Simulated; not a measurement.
# SiCs, r2SCAN: a self-consistent calculation at fixed positions

Program: an electronic-structure code (development build), plane waves with its own PAW datasets. The cell is a known structure type with other elements put in, at an estimated volume. It was generated, and needn't be a real material.

## Input

Lengths are in Å, energies in eV and positions fractional. Keys for the starting density, mixing and convergence are left out.

```yaml
crystal:
  lattice:
    - [3.984321, 0.0, 0.0]
    - [0.0, 3.984321, 0.0]
    - [0.0, 0.0, 3.984321]
  atoms:
    - { symbol: Si, position: [0.5, 0.5, 0.5] }
    - { symbol: Cs, position: [0.0, 0.0, 0.0] }
kpoints:
  mp_grid: { grid: [5, 5, 5], shift: [0.0, 0.0, 0.0] }
magnetization:
  spin_polarized: false
scf:
  occupations: { method: gaussian, width: 0.0266 }
  lower_state_search: "off"
hamiltonian:
  pseudopotentials: { kind: paw }
  xc: r2scan
basis:
  ecutwfc: 500
```

## Result

- Free energy: -6322.8357 eV per cell, -3161.4179 eV per atom (its zero depends on the PAW datasets)
- Energy extrapolated to zero smearing: -6322.8350 eV per cell
- Valence electrons: 13
- k-points at the start of the run: 10
- Spin: not polarised

Electrons near each atom are the smooth valence density's integral over a sphere (radii in Å: Si 1.40, Cs 1.40). The spheres may overlap, only waves up to 11 Å⁻¹ are summed, and the values aren't ionic charges.

| Atom | Electrons |
|---|---|
| Si 1 | 2.80 |
| Cs 2 | 6.74 |

Long-wave Fourier components of the smooth valence density, as its integral over the cell times exp(-iG·r), in electrons:

| h k l | d, Å | Re | Im |
|---|---|---|---|
| 0 0 1 | 3.984 | 2.73 | 0.00 |
| 0 1 0 | 3.984 | 2.73 | 0.00 |
| 1 0 0 | 3.984 | 2.73 | 0.00 |
| 0 1 1 | 2.817 | 3.34 | 0.00 |
| 0 1 -1 | 2.817 | 3.34 | 0.00 |
| 1 0 1 | 2.817 | 3.34 | 0.00 |
| 1 0 -1 | 2.817 | 3.34 | 0.00 |
| 1 1 0 | 2.817 | 3.34 | 0.00 |
| 1 -1 0 | 2.817 | 3.34 | 0.00 |
| 1 1 1 | 2.300 | 1.17 | 0.00 |
| 1 1 -1 | 2.300 | 1.17 | 0.00 |
| 1 -1 1 | 2.300 | 1.17 | 0.00 |
| 1 -1 -1 | 2.300 | 1.17 | 0.00 |
| 0 0 2 | 1.992 | 0.62 | 0.00 |

This state isn't known to be the ground state.
